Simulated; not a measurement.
# F6KAgCs2, LDA with spin-orbit coupling: a self-consistent calculation at fixed positions

Program: an electronic-structure code (development build), plane waves with its own PAW datasets. The cell is strained, with displaced atoms. It was generated, and needn't be a real material.

## Input

Lengths are in Å, energies in eV and positions fractional. Keys for the starting density, mixing and convergence are left out.

```yaml
crystal:
  lattice:
    - [-0.063133, 4.584803, 4.471993]
    - [4.573616, -0.060938, 4.469799]
    - [4.578717, 4.58771, -0.066039]
  atoms:
    - { symbol: F, position: [0.775226, 0.227077, 0.220982] }
    - { symbol: F, position: [0.23298, 0.762703, 0.23468] }
    - { symbol: F, position: [0.231772, 0.775634, 0.764426] }
    - { symbol: F, position: [0.769158, 0.233855, 0.765006] }
    - { symbol: F, position: [0.227243, 0.230141, 0.766825] }
    - { symbol: F, position: [0.776765, 0.762059, 0.229438] }
    - { symbol: K, position: [0.492049, 0.506608, 0.497065] }
    - { symbol: Ag, position: [0.996439, 0.99766, 0.000327] }
    - { symbol: Cs, position: [0.246664, 0.259649, 0.244751] }
    - { symbol: Cs, position: [0.74495, 0.754565, 0.751061] }
kpoints:
  mp_grid: { grid: [4, 4, 4], shift: [0.0, 0.5, 0.0] }
magnetization:
  noncollinear: true
  spin_orbit: true
scf:
  occupations: { method: fermi_dirac, width: 0.0884 }
hamiltonian:
  pseudopotentials: { kind: paw_fr }
  xc: lda
basis:
  ecutwfc: 420
```

## Result

- Free energy: -24741.8396 eV per cell, -2474.1840 eV per atom (its zero depends on the PAW datasets)
- Energy extrapolated to zero smearing: -24741.7312 eV per cell
- Valence electrons: 88
- k-points at the start of the run: 32
- Spin: spinor wavefunctions, with every site's spin moment under 0.01 μB

Electrons near each atom are the smooth valence density's integral over a sphere (radii in Å: F 0.96, K 1.40, Ag 1.40, Cs 1.40). The spheres may overlap, only waves up to 11 Å⁻¹ are summed, and the values aren't ionic charges.

| Atom | Electrons |
|---|---|
| F 1 | 6.62 |
| F 2 | 6.62 |
| F 3 | 6.62 |
| F 4 | 6.62 |
| F 5 | 6.62 |
| F 6 | 6.63 |
| K 7 | 7.95 |
| Ag 8 | 18.11 |
| Cs 9 | 6.67 |
| Cs 10 | 6.67 |

Long-wave Fourier components of the smooth valence density, as the integral over the cell of the density times exp(-iG·r), in electrons:

| h k l | d, Å | Re | Im |
|---|---|---|---|
| 0 0 1 | 5.312 | 13.8 | -0.05 |
| 1 0 0 | 5.306 | 14.3 | -0.09 |
| 0 1 0 | 5.303 | 13.3 | 0.57 |
| 1 1 1 | 5.210 | 14.3 | 0.45 |
| 1 0 1 | 4.616 | 24.3 | 0.71 |
| 0 1 1 | 4.607 | 24.7 | 0.54 |
| 1 1 0 | 4.503 | 24.5 | 0.33 |
| 1 -1 0 | 3.282 | 14.8 | 1.02 |
| 0 1 -1 | 3.247 | 14.4 | -1.38 |
| 1 0 -1 | 3.245 | 14.9 | 1.51 |
| 1 1 2 | 3.240 | 14.6 | 0.40 |
| 2 1 1 | 3.201 | 14.5 | 1.12 |
| 1 2 1 | 3.196 | 14.6 | -0.19 |
| 1 -1 1 | 2.793 | 6.36 | -0.35 |

A later search on this cell and these settings reached a state 11 meV per atom lower, so the state above isn't the ground state.
